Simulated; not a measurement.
# K2H8Al2, PBE: a self-consistent calculation at fixed positions

Program: an electronic-structure code (development build), plane waves with its own PAW datasets. The cell is strained, with displaced atoms. It was generated, and needn't be a real material.

## Input

Lengths are in Å, energies in eV and positions fractional. Keys for the starting density, mixing and convergence are left out.

```yaml
crystal:
  lattice:
    - [-0.070755, 5.149134, 0.077464]
    - [5.175224, -0.070755, 0.022131]
    - [2.52649, 2.449078, -6.288561]
  atoms:
    - { symbol: K, position: [0.388042, 0.133805, 0.761622] }
    - { symbol: K, position: [0.613826, 0.8806, 0.25943] }
    - { symbol: H, position: [0.88409, 0.798408, 0.885147] }
    - { symbol: H, position: [0.291255, 0.177432, 0.430079] }
    - { symbol: H, position: [0.707695, 0.247274, 0.927385] }
    - { symbol: H, position: [0.780069, 0.369603, 0.431996] }
    - { symbol: H, position: [0.116801, 0.226624, 0.081752] }
    - { symbol: H, position: [0.68705, 0.82362, 0.585989] }
    - { symbol: H, position: [0.292187, 0.710358, 0.086239] }
    - { symbol: H, position: [0.239171, 0.586307, 0.592933] }
    - { symbol: Al, position: [0.9026, 0.621155, 0.738478] }
    - { symbol: Al, position: [0.101395, 0.39335, 0.251251] }
kpoints:
  mp_grid: { grid: [4, 4, 3], shift: [0.5, 0.5, 0.5] }
magnetization:
  spin_polarized: false
scf:
  occupations: { method: fermi_dirac }
  lower_state_search: "off"
hamiltonian:
  pseudopotentials: { kind: paw }
  xc: pbe
basis:
  ecutwfc: 420
```

## Result

- Free energy: -4278.2495 eV per cell, -356.5208 eV per atom (its zero depends on the PAW datasets)
- Energy extrapolated to zero smearing: -4278.2495 eV per cell
- Valence electrons: 32
- k-points at the start of the run: 24
- Spin: not polarised

Electrons near each atom are the smooth valence density's integral over a sphere (radii in Å: K 1.40, H 0.66, Al 1.40). The spheres may overlap, only waves up to 11 Å⁻¹ are summed, and the values aren't ionic charges.

| Atom | Electrons |
|---|---|
| K 1 | 7.88 |
| K 2 | 7.87 |
| H 3 | 0.70 |
| H 4 | 0.62 |
| H 5 | 0.63 |
| H 6 | 0.66 |
| H 7 | 0.67 |
| H 8 | 0.63 |
| H 9 | 0.67 |
| H 10 | 0.65 |
| Al 11 | 2.08 |
| Al 12 | 2.15 |

Long-wave Fourier components of the smooth valence density, as its integral over the cell times exp(-iG·r), in electrons:

| h k l | d, Å | Re | Im |
|---|---|---|---|
| 0 0 1 | 6.336 | -0.18 | 0.32 |
| 1 0 0 | 4.818 | -7.44 | -0.04 |
| 0 1 0 | 4.805 | 6.94 | -0.65 |
| 0 1 1 | 4.775 | 7.02 | -0.91 |
| 1 0 1 | 4.720 | 6.41 | -0.65 |
| 1 -1 0 | 3.700 | -1.32 | 0.63 |
| 1 1 1 | 3.599 | -1.43 | 0.26 |
| 1 0 -1 | 3.313 | -4.21 | -0.52 |
| 0 1 -1 | 3.286 | -4.98 | -0.29 |
| 0 1 2 | 3.258 | -4.72 | 1.04 |
| 1 0 2 | 3.219 | 4.85 | -0.94 |
| 1 -1 -1 | 3.216 | -11.8 | -1.27 |
| 1 -1 1 | 3.175 | 11.2 | 0.06 |
| 0 0 2 | 3.168 | -8.68 | 1.18 |

This state isn't known to be the ground state.
